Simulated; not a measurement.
# GeAuMg, r2SCAN: a self-consistent calculation at fixed positions

Program: an electronic-structure code (development build), plane waves with its own PAW datasets. The cell is a known structure type with other elements put in, then strained and with its atoms displaced. It was generated, and needn't be a real material.

## Input

Lengths are in Å, energies in eV and positions fractional. Keys for the starting density, mixing and convergence are left out.

```yaml
crystal:
  lattice:
    - [-0.016456, 3.023687, 3.025228]
    - [3.07983, -0.020008, 3.028781]
    - [3.0262, 2.97361, 0.033622]
  atoms:
    - { symbol: Ge, position: [0.002217, 0.054022, 0.974567] }
    - { symbol: Au, position: [0.273282, 0.216936, 0.258184] }
    - { symbol: Mg, position: [0.503665, 0.529086, 0.514598] }
kpoints:
  mp_grid: { grid: [5, 5, 5], shift: [0.0, 0.0, 0.5] }
magnetization:
  spin_polarized: false
scf:
  occupations: { method: fermi_dirac, width: 0.1196 }
  lower_state_search: "off"
hamiltonian:
  pseudopotentials: { kind: paw }
  xc: r2scan
basis:
  ecutwfc: 500
```

## Result

- Free energy: -19393.5391 eV per cell, -6464.5130 eV per atom (its zero depends on the PAW datasets)
- Energy extrapolated to zero smearing: -19393.5218 eV per cell
- Valence electrons: 43
- k-points at the start of the run: 63
- Spin: not polarised

Electrons near each atom are the smooth valence density's integral over a sphere (radii in Å: Ge 1.40, Au 1.40, Mg 1.40). The spheres may overlap, only waves up to 11 Å⁻¹ are summed, and the values aren't ionic charges.

| Atom | Electrons |
|---|---|
| Ge 1 | 13.09 |
| Au 2 | 18.24 |
| Mg 3 | 9.21 |

Long-wave Fourier components of the smooth valence density, as its integral over the cell times exp(-iG·r), in electrons:

| h k l | d, Å | Re | Im |
|---|---|---|---|
| 0 1 0 | 3.523 | 5.24 | -15.1 |
| 1 0 0 | 3.519 | 0.99 | -13.1 |
| 1 1 1 | 3.493 | 2.91 | 13.4 |
| 0 0 1 | 3.442 | 2.12 | -10.7 |
| 0 1 1 | 3.060 | 4.71 | -5.57 |
| 1 1 0 | 3.010 | 4.30 | -5.52 |
| 1 0 1 | 3.008 | 5.10 | 2.90 |
| 1 -1 0 | 2.171 | 20.8 | 0.68 |
| 1 2 1 | 2.159 | 19.7 | -4.99 |
| 2 1 1 | 2.139 | 20.9 | -4.52 |
| 1 0 -1 | 2.133 | 21.2 | -1.63 |
| 1 1 2 | 2.121 | 20.8 | -2.84 |
| 0 1 -1 | 2.117 | 20.0 | -2.21 |
| 0 2 1 | 1.856 | -1.16 | 4.65 |

This state isn't known to be the ground state.
